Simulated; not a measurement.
# Cr2O8Yb2, r2SCAN: a self-consistent calculation at fixed positions

Program: an electronic-structure code (development build), plane waves with its own PAW datasets. The cell is disordered. It was generated, and needn't be a real material.

## Input

Lengths are in Å, energies in eV and positions fractional. Keys for the starting density, mixing and convergence are left out.

```yaml
crystal:
  lattice:
    - [4.894881, -0.183016, -0.351472]
    - [0.333055, 6.15097, 0.660072]
    - [-0.688983, -0.376799, 5.791703]
  atoms:
    - { symbol: Cr, position: [0.796284, 0.451381, 0.476377] }
    - { symbol: Cr, position: [0.424758, 0.71962, 0.144233] }
    - { symbol: O, position: [0.919784, 0.640553, 0.107729] }
    - { symbol: O, position: [0.238519, 0.985496, 0.397997] }
    - { symbol: O, position: [0.201776, 0.712252, 0.73366] }
    - { symbol: O, position: [0.421898, 0.230044, 0.506736] }
    - { symbol: O, position: [0.125342, 0.703574, 0.411606] }
    - { symbol: O, position: [0.856468, 0.914866, 0.309852] }
    - { symbol: O, position: [0.897581, 0.19838, 0.216877] }
    - { symbol: O, position: [0.439528, 0.490512, 0.689741] }
    - { symbol: Yb, position: [0.35634, 0.22443, 0.03937] }
    - { symbol: Yb, position: [0.698514, 0.883543, 0.722287] }
kpoints:
  mp_grid: { grid: [4, 3, 3], shift: [0.5, 0.0, 0.0] }
magnetization:
  spin_polarized: false
scf:
  occupations: { method: fermi_dirac, width: 0.0315 }
  lower_state_search: standard
hamiltonian:
  pseudopotentials: { kind: paw }
  xc: r2scan
basis:
  ecutwfc: 500
```

## Result

- Free energy: -38900.2460 eV per cell, -3241.6872 eV per atom (its zero depends on the PAW datasets)
- Energy extrapolated to zero smearing: -38900.2253 eV per cell
- Valence electrons: 124
- k-points at the start of the run: 18
- Spin: not polarised

Electrons near each atom are the smooth valence density's integral over a sphere (radii in Å: Cr 1.40, O 0.95, Yb 1.40). The spheres may overlap, only waves up to 11 Å⁻¹ are summed, and the values aren't ionic charges.

| Atom | Electrons |
|---|---|
| Cr 1 | 12.69 |
| Cr 2 | 12.74 |
| O 3 | 5.40 |
| O 4 | 5.39 |
| O 5 | 5.42 |
| O 6 | 5.42 |
| O 7 | 5.37 |
| O 8 | 5.35 |
| O 9 | 5.42 |
| O 10 | 5.40 |
| Yb 11 | 21.85 |
| Yb 12 | 21.85 |

Long-wave Fourier components of the smooth valence density, as its integral over the cell times exp(-iG·r), in electrons:

| h k l | d, Å | Re | Im |
|---|---|---|---|
| 0 1 0 | 6.191 | 5.84 | 8.92 |
| 0 0 1 | 5.739 | -1.59 | -5.39 |
| 1 0 0 | 4.825 | -17.7 | 0.46 |
| 0 1 1 | 4.290 | -6.73 | -4.58 |
| 0 1 -1 | 4.132 | 15.1 | -13.7 |
| 1 0 -1 | 4.087 | 0.27 | -8.30 |
| 1 1 0 | 3.835 | -16.6 | 11.2 |
| 1 -1 0 | 3.777 | 10.2 | -4.37 |
| 1 -1 -1 | 3.432 | 26.4 | -1.84 |
| 1 0 1 | 3.394 | -24.7 | -27.5 |
| 1 1 -1 | 3.390 | 3.33 | 17.8 |
| 0 2 0 | 3.095 | -20.5 | 5.97 |
| 1 1 1 | 3.019 | -27.9 | -4.98 |
| 1 -1 1 | 2.935 | -2.12 | 10.3 |

This state isn't known to be the ground state.
